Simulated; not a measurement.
# YC, PBE: a self-consistent calculation at fixed positions

Program: an electronic-structure code (development build), plane waves with its own PAW datasets. The cell is a known structure type with other elements put in, then strained and with its atoms displaced. It was generated, and needn't be a real material.

## Input

Lengths are in Å, energies in eV and positions fractional. Keys for the starting density, mixing and convergence are left out.

```yaml
crystal:
  lattice:
    - [0.015038, 2.570576, 2.489621]
    - [2.44891, -0.014917, 2.519577]
    - [2.380555, 2.532177, 0.053437]
  atoms:
    - { symbol: "Y", position: [0.021353, 0.990699, 0.005707] }
    - { symbol: C, position: [0.505075, 0.540487, 0.495481] }
kpoints:
  mp_grid: { grid: [6, 6, 6], shift: [0.5, 0.5, 0.5] }
magnetization:
  spin_polarized: false
scf:
  occupations: { method: fermi_dirac }
  lower_state_search: "off"
hamiltonian:
  pseudopotentials: { kind: paw }
  xc: pbe
basis:
  ecutwfc: 420
```

## Result

- Free energy: -4099.4059 eV per cell, -2049.7029 eV per atom (its zero depends on the PAW datasets)
- Energy extrapolated to zero smearing: -4099.3743 eV per cell
- Valence electrons: 15
- k-points at the start of the run: 108
- Spin: not polarised

Electrons near each atom are the smooth valence density's integral over a sphere (radii in Å: Y 1.40, C 1.06). The spheres may overlap, only waves up to 11 Å⁻¹ are summed, and the values aren't ionic charges.

| Atom | Electrons |
|---|---|
| Y 1 | 9.16 |
| C 2 | 3.64 |

Long-wave Fourier components of the smooth valence density, as its integral over the cell times exp(-iG·r), in electrons:

| h k l | d, Å | Re | Im |
|---|---|---|---|
| 0 1 0 | 2.908 | 2.86 | 0.90 |
| 1 1 1 | 2.884 | 2.80 | 0.04 |
| 1 0 0 | 2.857 | 2.69 | -0.60 |
| 0 0 1 | 2.800 | 2.66 | -0.24 |
| 1 0 1 | 2.558 | 6.24 | -0.73 |
| 1 1 0 | 2.477 | 5.90 | -0.86 |
| 0 1 1 | 2.406 | 5.67 | -0.35 |
| 2 1 1 | 1.788 | 2.91 | -0.77 |
| 1 -1 0 | 1.772 | 2.86 | -0.22 |
| 0 1 -1 | 1.771 | 2.88 | -0.03 |
| 1 2 1 | 1.756 | 2.73 | -0.50 |
| 1 1 2 | 1.734 | 2.72 | -0.48 |
| 1 0 -1 | 1.697 | 2.56 | -0.22 |
| 1 -1 1 | 1.540 | 0.94 | -0.43 |

This state isn't known to be the ground state.
